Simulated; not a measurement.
# F6NaVCs2, LDA: a self-consistent calculation at fixed positions

Program: an electronic-structure code (development build), plane waves with its own PAW datasets. The cell is a known structure type with other elements put in, then strained and with its atoms displaced. It was generated, and needn't be a real material.

## Input

Lengths are in Å, energies in eV and positions fractional. Keys for the starting density, mixing and convergence are left out.

```yaml
crystal:
  lattice:
    - [0.052677, 4.365583, 4.411255]
    - [4.380925, 0.033569, 4.430363]
    - [4.389442, 4.393208, 0.025052]
  atoms:
    - { symbol: F, position: [0.763272, 0.212652, 0.287407] }
    - { symbol: F, position: [0.260791, 0.78827, 0.228235] }
    - { symbol: F, position: [0.219597, 0.753027, 0.79863] }
    - { symbol: F, position: [0.741495, 0.240309, 0.800671] }
    - { symbol: F, position: [0.230255, 0.204374, 0.795807] }
    - { symbol: F, position: [0.698011, 0.805481, 0.270045] }
    - { symbol: Na, position: [0.494991, 0.472133, 0.492821] }
    - { symbol: V, position: [0.962825, 0.965812, 0.017369] }
    - { symbol: Cs, position: [0.280626, 0.262967, 0.276377] }
    - { symbol: Cs, position: [0.707101, 0.777592, 0.729132] }
kpoints:
  mp_grid: { grid: [4, 4, 4], shift: [0.5, 0.0, 0.5] }
magnetization:
  spin_polarized: false
scf:
  occupations: { method: fermi_dirac }
  lower_state_search: "off"
hamiltonian:
  pseudopotentials: { kind: paw }
  xc: lda
basis:
  ecutwfc: 420
```

## Result

- Free energy: -20109.0050 eV per cell, -2010.9005 eV per atom (its zero depends on the PAW datasets)
- Energy extrapolated to zero smearing: -20108.8156 eV per cell
- Valence electrons: 82
- k-points at the start of the run: 32
- Spin: not polarised

Electrons near each atom are the smooth valence density's integral over a sphere (radii in Å: F 0.96, Na 1.40, V 1.40, Cs 1.40). The spheres may overlap, only waves up to 11 Å⁻¹ are summed, and the values aren't ionic charges.

| Atom | Electrons |
|---|---|
| F 1 | 6.66 |
| F 2 | 6.64 |
| F 3 | 6.67 |
| F 4 | 6.67 |
| F 5 | 6.64 |
| F 6 | 6.69 |
| Na 7 | 8.50 |
| V 8 | 12.39 |
| Cs 9 | 6.71 |
| Cs 10 | 6.72 |

Long-wave Fourier components of the smooth valence density, as its integral over the cell times exp(-iG·r), in electrons:

| h k l | d, Å | Re | Im |
|---|---|---|---|
| 1 1 1 | 5.096 | 8.54 | 0.80 |
| 0 0 1 | 5.058 | 5.39 | -2.14 |
| 0 1 0 | 5.044 | 10.9 | 0.61 |
| 1 0 0 | 5.015 | -0.48 | 1.82 |
| 1 1 0 | 4.408 | 18.9 | 5.22 |
| 1 0 1 | 4.362 | 20.1 | 0.36 |
| 0 1 1 | 4.358 | 19.1 | 1.05 |
| 1 2 1 | 3.115 | 8.82 | 3.21 |
| 1 1 2 | 3.105 | 10.3 | 7.94 |
| 2 1 1 | 3.103 | 8.11 | 5.30 |
| 0 1 -1 | 3.099 | 10.6 | 5.14 |
| 1 0 -1 | 3.084 | 11.0 | -4.24 |
| 1 -1 0 | 3.062 | 8.95 | 2.43 |
| 2 2 1 | 2.665 | -7.83 | 2.88 |

This state isn't known to be the ground state.
